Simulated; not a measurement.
# Hg4P6, a composed functional: a self-consistent calculation at fixed positions

Program: an electronic-structure code (development build), plane waves with its own PAW datasets. The cell is a known structure type with other elements put in, at an estimated volume. It was generated, and needn't be a real material.

## Input

Lengths are in Å, energies in eV and positions fractional. Keys for the starting density, mixing and convergence are left out.

```yaml
crystal:
  lattice:
    - [6.22219, 0.0, 0.0]
    - [3.111095, -7.661794, 0.0]
    - [1.564908, 0.0, -4.707023]
  atoms:
    - { symbol: Hg, position: [0.1086, 0.7828, 0.0] }
    - { symbol: Hg, position: [0.8914, 0.2172, 0.0] }
    - { symbol: Hg, position: [0.5, 0.5, 0.5] }
    - { symbol: Hg, position: [0.0, 0.5, 0.5] }
    - { symbol: P, position: [0.6848, 0.0, 0.526] }
    - { symbol: P, position: [0.3152, 0.0, 0.474] }
    - { symbol: P, position: [0.5526, 0.2422, 0.8188] }
    - { symbol: P, position: [0.2052, 0.2422, 0.1812] }
    - { symbol: P, position: [0.4474, 0.7578, 0.1812] }
    - { symbol: P, position: [0.7948, 0.7578, 0.8188] }
kpoints:
  mp_grid: { grid: [3, 3, 4], shift: [0.0, 0.0, 0.0] }
magnetization:
  spin_polarized: false
scf:
  occupations: { method: gaussian, width: 0.1169 }
  lower_state_search: "off"
hamiltonian:
  pseudopotentials: { kind: paw }
  xc: { exchange: r2scan, correlation: pbe }
basis:
  ecutwfc: 500
```

## Result

- Free energy: -59856.2398 eV per cell, -5985.6240 eV per atom (its zero depends on the PAW datasets)
- Energy extrapolated to zero smearing: -59856.2182 eV per cell
- Valence electrons: 110
- k-points at the start of the run: 14
- Spin: not polarised

Electrons near each atom are the smooth valence density's integral over a sphere (radii in Å: Hg 1.40, P 1.39). The spheres may overlap, only waves up to 11 Å⁻¹ are summed, and the values aren't ionic charges.

| Atom | Electrons |
|---|---|
| Hg 1 | 18.63 |
| Hg 2 | 18.63 |
| Hg 3 | 18.65 |
| Hg 4 | 18.65 |
| P 5 | 4.44 |
| P 6 | 4.44 |
| P 7 | 4.61 |
| P 8 | 4.61 |
| P 9 | 4.61 |
| P 10 | 4.61 |

Long-wave Fourier components of the smooth valence density, as its integral over the cell times exp(-iG·r), in electrons:

| h k l | d, Å | Re | Im |
|---|---|---|---|
| 0 1 0 | 7.662 | -20.0 | 0.00 |
| 1 0 0 | 5.510 | 18.9 | 0.00 |
| 1 1 0 | 5.510 | 18.9 | 0.00 |
| 0 0 1 | 4.707 | -0.95 | 0.00 |
| 1 0 1 | 4.250 | 17.1 | 0.00 |
| 1 1 1 | 4.250 | 17.1 | 0.00 |
| 0 1 1 | 4.011 | 31.3 | 0.00 |
| 0 1 -1 | 4.011 | 31.3 | 0.00 |
| 1 2 0 | 3.863 | -12.5 | 0.00 |
| 1 -1 0 | 3.863 | -12.5 | 0.00 |
| 0 2 0 | 3.831 | -2.70 | 0.00 |
| 1 2 1 | 3.344 | -5.80 | 0.00 |
| 1 -1 1 | 3.344 | -5.80 | 0.00 |
| 1 0 -1 | 3.150 | 25.5 | 0.00 |

This state isn't known to be the ground state.
